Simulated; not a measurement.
# KF3CoO3ZrCa, r2SCAN: a self-consistent calculation at fixed positions

Program: an electronic-structure code (development build), plane waves with its own PAW datasets. The cell is a stack of two films. It was generated, and needn't be a real material.

## Input

Lengths are in Å, energies in eV and positions fractional. Keys for the starting density, mixing and convergence are left out.

```yaml
crystal:
  lattice:
    - [4.085238, -0.043426, -0.018566]
    - [-0.043426, 4.099281, -0.007443]
    - [-0.04204, -0.016854, 8.914705]
  atoms:
    - { symbol: K, position: [0.582287, 0.138781, 0.128967] }
    - { symbol: F, position: [0.594186, 0.643077, 0.341529] }
    - { symbol: F, position: [0.077854, 0.194154, 0.333737] }
    - { symbol: F, position: [0.131959, 0.674522, 0.094412] }
    - { symbol: Co, position: [0.050541, 0.704519, 0.336932] }
    - { symbol: O, position: [0.251569, 0.03254, 0.846773] }
    - { symbol: O, position: [0.272711, 0.555857, 0.624544] }
    - { symbol: O, position: [0.705016, 0.530291, 0.836552] }
    - { symbol: Zr, position: [0.238659, 0.528538, 0.834028] }
    - { symbol: Ca, position: [0.689366, 0.072404, 0.594827] }
kpoints:
  mp_grid: { grid: [5, 5, 2], shift: [0.5, 0.0, 0.5] }
magnetization:
  spin_polarized: true
scf:
  occupations: { method: cold, width: 0.1492 }
hamiltonian:
  pseudopotentials: { kind: paw }
  xc: r2scan
basis:
  ecutwfc: 500
```

## Result

- Free energy: -16835.8999 eV per cell, -1683.5900 eV per atom (its zero depends on the PAW datasets)
- Energy extrapolated to zero smearing: -16835.8985 eV per cell
- Valence electrons: 87
- k-points at the start of the run: 25
- Spin: collinear
- Total spin moment of the cell: about 2.9 μB

Electrons near each atom are the smooth valence density's integral over a sphere (radii in Å: K 1.40, F 0.96, Co 1.39, O 0.95, Zr 1.40, Ca 1.40). The spheres may overlap, only waves up to 11 Å⁻¹ are summed, and the values aren't ionic charges. The spin moments are the program's own, from other spheres that don't overlap.

| Atom | Electrons | Spin moment, μB |
|---|---|---|
| K 1 | 7.85 | 0.00 |
| F 2 | 6.75 | 0.06 |
| F 3 | 6.74 | 0.06 |
| F 4 | 6.71 | 0.04 |
| Co 5 | 16.30 | 2.41 |
| O 6 | 5.75 | 0.01 |
| O 7 | 5.72 | 0.04 |
| O 8 | 5.78 | 0.01 |
| Zr 9 | 10.83 | 0.00 |
| Ca 10 | 8.21 | 0.00 |

Long-wave Fourier components of the smooth valence density, as its integral over the cell times exp(-iG·r), in electrons:

| h k l | d, Å | Re | Im |
|---|---|---|---|
| 0 0 1 | 8.914 | -3.89 | -6.74 |
| 0 0 2 | 4.457 | -16.2 | 16.5 |
| 0 1 0 | 4.099 | -11.0 | 13.3 |
| 1 0 0 | 4.084 | 8.05 | -12.2 |
| 0 1 -1 | 3.729 | -10.4 | -0.48 |
| 1 0 -1 | 3.726 | -7.61 | 7.53 |
| 0 1 1 | 3.718 | 7.93 | -6.54 |
| 1 0 1 | 3.700 | -2.03 | -17.8 |
| 1 0 -2 | 3.025 | -12.0 | -8.80 |
| 0 1 -2 | 3.023 | 17.1 | 6.54 |
| 0 1 2 | 3.011 | -4.64 | -14.7 |
| 1 0 2 | 2.997 | 2.58 | 17.7 |
| 0 0 3 | 2.971 | 7.78 | -0.23 |
| 1 -1 0 | 2.924 | -11.0 | -2.91 |

This state isn't known to be the ground state.
